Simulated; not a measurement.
# Ru2Ga4, a composed functional: a self-consistent calculation at fixed positions

Program: an electronic-structure code (development build), plane waves with its own PAW datasets. The cell is a known structure type with other elements put in, then strained and with its atoms displaced. It was generated, and needn't be a real material.

## Input

Lengths are in Å, energies in eV and positions fractional. Keys for the starting density, mixing and convergence are left out.

```yaml
crystal:
  lattice:
    - [-0.100275, 4.52441, -0.148538]
    - [0.035169, -2.399258, 4.537045]
    - [4.050113, 2.175026, -0.088373]
  atoms:
    - { symbol: Ru, position: [0.997448, 0.984314, 0.988094], spin: 2.0 }
    - { symbol: Ru, position: [0.240424, 0.500245, 0.500233], spin: 2.0 }
    - { symbol: Ga, position: [0.675588, 0.997503, 0.654514] }
    - { symbol: Ga, position: [0.324372, 0.994991, 0.342143] }
    - { symbol: Ga, position: [0.57553, 0.505801, 0.848548] }
    - { symbol: Ga, position: [0.917856, 0.496332, 0.161861] }
kpoints:
  mp_grid: { grid: [3, 2, 3], shift: [0, 0, 0] }
magnetization:
  spin_polarized: true
scf:
  occupations: { method: methfessel_paxton, width: 0.0345 }
hamiltonian:
  pseudopotentials: { kind: paw }
  xc:
    exchange: pbe
    correlation: pbe
    exx: [{ coeff: 0.151, omega: 0.575 }, { coeff: 0.081 }]
basis:
  ecutwfc: 420
```

## Result

The hybrid ran on the mesh above. Its free energy and density were then corrected to a 5×4×5 mesh, by adding the change that a PBE run showed between the two meshes.

- Free energy: -26894.4318 eV per cell, -4482.4053 eV per atom (its zero depends on the PAW datasets)
- Valence electrons: 84
- k-points at the start of the run: 10
- Spin: collinear
- Total spin moment of the cell: about 0.0 μB

Electrons near each atom are the smooth valence density's integral over a sphere (radii in Å: Ru 1.40, Ga 1.40). The spheres may overlap, only waves up to 11 Å⁻¹ are summed, and the values aren't ionic charges. The spin moments are the program's own, from other spheres that don't overlap.

| Atom | Electrons | Spin moment, μB |
|---|---|---|
| Ru 1 | 15.40 | 0.05 |
| Ru 2 | 15.41 | 0.05 |
| Ga 3 | 12.50 | 0.00 |
| Ga 4 | 12.47 | 0.00 |
| Ga 5 | 12.51 | 0.00 |
| Ga 6 | 12.47 | 0.00 |

Long-wave Fourier components of the smooth valence density, as the integral over the cell of the density times exp(-iG·r), in electrons:

| h k l | d, Å | Re | Im |
|---|---|---|---|
| 0 1 0 | 4.456 | -0.06 | 1.94 |
| 0 0 1 | 4.097 | -0.09 | 0.44 |
| 1 -1 0 | 3.746 | 1.75 | 1.68 |
| 1 -1 1 | 3.639 | 2.35 | -1.33 |
| 1 0 0 | 3.601 | 2.73 | -1.55 |
| 1 0 1 | 3.485 | 0.50 | 2.62 |
| 0 1 -1 | 3.029 | -0.32 | -0.15 |
| 0 1 1 | 3.003 | -1.17 | 1.75 |
| 1 -2 0 | 2.453 | 0.47 | -2.06 |
| 1 -2 1 | 2.429 | -0.45 | -1.20 |
| 1 1 0 | 2.333 | -0.01 | 0.12 |
| 1 -1 -1 | 2.318 | 23.9 | -24.2 |
| 1 1 1 | 2.295 | -0.16 | 0.82 |
| 1 0 -1 | 2.288 | 21.0 | 21.8 |

This state isn't known to be the ground state. The atoms' spin moments are those before the correction to the finer mesh.
